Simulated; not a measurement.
# Gd2Rh4, a composed functional: a self-consistent calculation at fixed positions

Program: an electronic-structure code (development build), plane waves with its own PAW datasets. The cell is a known structure type with other elements put in, at an estimated volume. It was generated, and needn't be a real material.

## Input

Lengths are in Å, energies in eV and positions fractional. Keys for the starting density, mixing and convergence are left out.

```yaml
crystal:
  lattice:
    - [0.0, 3.7304273, 3.7304273]
    - [3.7304273, 0.0, 3.7304273]
    - [3.7304273, 3.7304273, 0.0]
  atoms:
    - { symbol: Gd, position: [0.0, 0.0, 0.0] }
    - { symbol: Gd, position: [0.25, 0.25, 0.25] }
    - { symbol: Rh, position: [0.625, 0.625, 0.625] }
    - { symbol: Rh, position: [0.125, 0.625, 0.625] }
    - { symbol: Rh, position: [0.625, 0.625, 0.125] }
    - { symbol: Rh, position: [0.625, 0.125, 0.625] }
kpoints:
  mp_grid: { grid: [4, 4, 4], shift: [0.0, 0.0, 0.0] }
magnetization:
  spin_polarized: false
scf:
  occupations: { method: fermi_dirac, width: 0.0103 }
  lower_state_search: "off"
hamiltonian:
  pseudopotentials: { kind: paw }
  xc:
    exchange: { pbe: { weight: 1.0, kappa: 0.582, mu: 0.2195 } }
    correlation: { pbe: { weight: 1.0, beta: 0.0488 } }
basis:
  ecutwfc: 420
```

## Result

- Free energy: -44277.9205 eV per cell, -7379.6534 eV per atom (its zero depends on the PAW datasets)
- Energy extrapolated to zero smearing: -44277.9103 eV per cell
- Valence electrons: 104
- k-points at the start of the run: 8
- Spin: not polarised

Electrons near each atom are the smooth valence density's integral over a sphere (radii in Å: Gd 1.40, Rh 1.40). The spheres may overlap, only waves up to 11 Å⁻¹ are summed, and the values aren't ionic charges.

| Atom | Electrons |
|---|---|
| Gd 1 | 16.01 |
| Gd 2 | 16.01 |
| Rh 3 | 16.44 |
| Rh 4 | 16.44 |
| Rh 5 | 16.44 |
| Rh 6 | 16.44 |

Long-wave Fourier components of the smooth valence density, as its integral over the cell times exp(-iG·r), in electrons:

| h k l | d, Å | Re | Im |
|---|---|---|---|
| 0 1 0 | 4.308 | -5.56 | 5.56 |
| 1 0 0 | 4.308 | -5.56 | 5.56 |
| 0 0 1 | 4.308 | -5.56 | 5.56 |
| 1 1 1 | 4.308 | -5.56 | -5.56 |
| 1 -1 0 | 2.638 | 18.5 | 0.00 |
| 0 1 -1 | 2.638 | 18.5 | 0.00 |
| 1 0 -1 | 2.638 | 18.5 | 0.00 |
| 1 2 1 | 2.638 | 18.5 | 0.00 |
| 2 1 1 | 2.638 | 18.5 | 0.00 |
| 1 1 2 | 2.638 | 18.5 | 0.00 |
| 1 2 0 | 2.249 | 18.9 | 18.9 |
| 1 -1 1 | 2.249 | 18.9 | -18.9 |
| 1 -1 -1 | 2.249 | 18.9 | 18.9 |
| 2 1 0 | 2.249 | 18.9 | 18.9 |

A later search on this cell and these settings reached a state 10 meV per atom lower, so the state above isn't the ground state.
